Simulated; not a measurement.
# Cr2O4, r2SCAN with spin-orbit coupling: a self-consistent calculation at fixed positions

Program: an electronic-structure code (development build), plane waves with its own PAW datasets. The cell is a known structure type with other elements put in, at an estimated volume. It was generated, and needn't be a real material.

## Input

Lengths are in Å, energies in eV and positions fractional. Keys for the starting density, mixing and convergence are left out.

```yaml
crystal:
  lattice:
    - [4.488473, 0.0, 0.0]
    - [0.0, 4.488473, 0.0]
    - [0.0, 0.0, 3.10423]
  atoms:
    - { symbol: Cr, position: [0.0, 0.0, 0.0], spin: 3, spin_axis: [0.0, 0.0, 1.0] }
    - { symbol: Cr, position: [0.5, 0.5, 0.5], spin: 3, spin_axis: [0.0, 0.0, 1.0] }
    - { symbol: O, position: [0.3058, 0.3058, 0.0] }
    - { symbol: O, position: [0.1942, 0.8058, 0.5] }
    - { symbol: O, position: [0.6942, 0.6942, 0.0] }
    - { symbol: O, position: [0.8058, 0.1942, 0.5] }
kpoints:
  mp_grid: { grid: [4, 4, 6], shift: [0.0, 0.0, 0.5] }
magnetization:
  noncollinear: true
  spin_orbit: true
scf:
  occupations: { method: fermi_dirac }
hamiltonian:
  pseudopotentials: { kind: paw_fr }
  xc: r2scan
basis:
  ecutwfc: 500
```

## Result

- Free energy: -9039.8381 eV per cell, -1506.6397 eV per atom (its zero depends on the PAW datasets)
- Energy extrapolated to zero smearing: -9039.8169 eV per cell
- Valence electrons: 52
- k-points at the start of the run: 18
- Spin: spinor wavefunctions
- Total spin moment of the cell: about (0.0, 0.0, 4.0) μB

Electrons near each atom are the smooth valence density's integral over a sphere (radii in Å: Cr 1.40, O 0.95). The spheres may overlap, only waves up to 11 Å⁻¹ are summed, and the values aren't ionic charges. The spin moments are the program's own, under a smooth weight round each atom that overlaps its neighbours', so an atom can show some of a neighbour's spin and they needn't add up to the total.

| Atom | Electrons | Spin moment (x, y, z), μB |
|---|---|---|
| Cr 1 | 14.02 | 0.00, 0.00, 2.12 |
| Cr 2 | 14.02 | 0.00, 0.00, 2.12 |
| O 3 | 5.69 | 0.00, 0.00, 0.13 |
| O 4 | 5.69 | 0.00, 0.00, 0.13 |
| O 5 | 5.69 | 0.00, 0.00, 0.13 |
| O 6 | 5.69 | 0.00, 0.00, 0.13 |

Long-wave Fourier components of the smooth valence density, as its integral over the cell times exp(-iG·r), in electrons:

| h k l | d, Å | Re | Im |
|---|---|---|---|
| 1 1 0 | 3.174 | 21.1 | 0.00 |
| 1 -1 0 | 3.174 | 21.1 | 0.00 |
| 0 1 1 | 2.553 | 10.9 | 0.00 |
| 0 1 -1 | 2.553 | 10.9 | 0.00 |
| 1 0 1 | 2.553 | 10.9 | 0.00 |
| 1 0 -1 | 2.553 | 10.9 | 0.00 |
| 0 2 0 | 2.244 | 4.15 | 0.00 |
| 2 0 0 | 2.244 | 4.15 | 0.00 |
| 1 1 1 | 2.219 | -12.1 | 0.00 |
| 1 1 -1 | 2.219 | -12.1 | 0.00 |
| 1 -1 1 | 2.219 | 12.1 | 0.00 |
| 1 -1 -1 | 2.219 | 12.1 | 0.00 |
| 1 2 0 | 2.007 | 7.36 | 0.00 |
| 1 -2 0 | 2.007 | -7.36 | 0.00 |

This state isn't known to be the ground state.
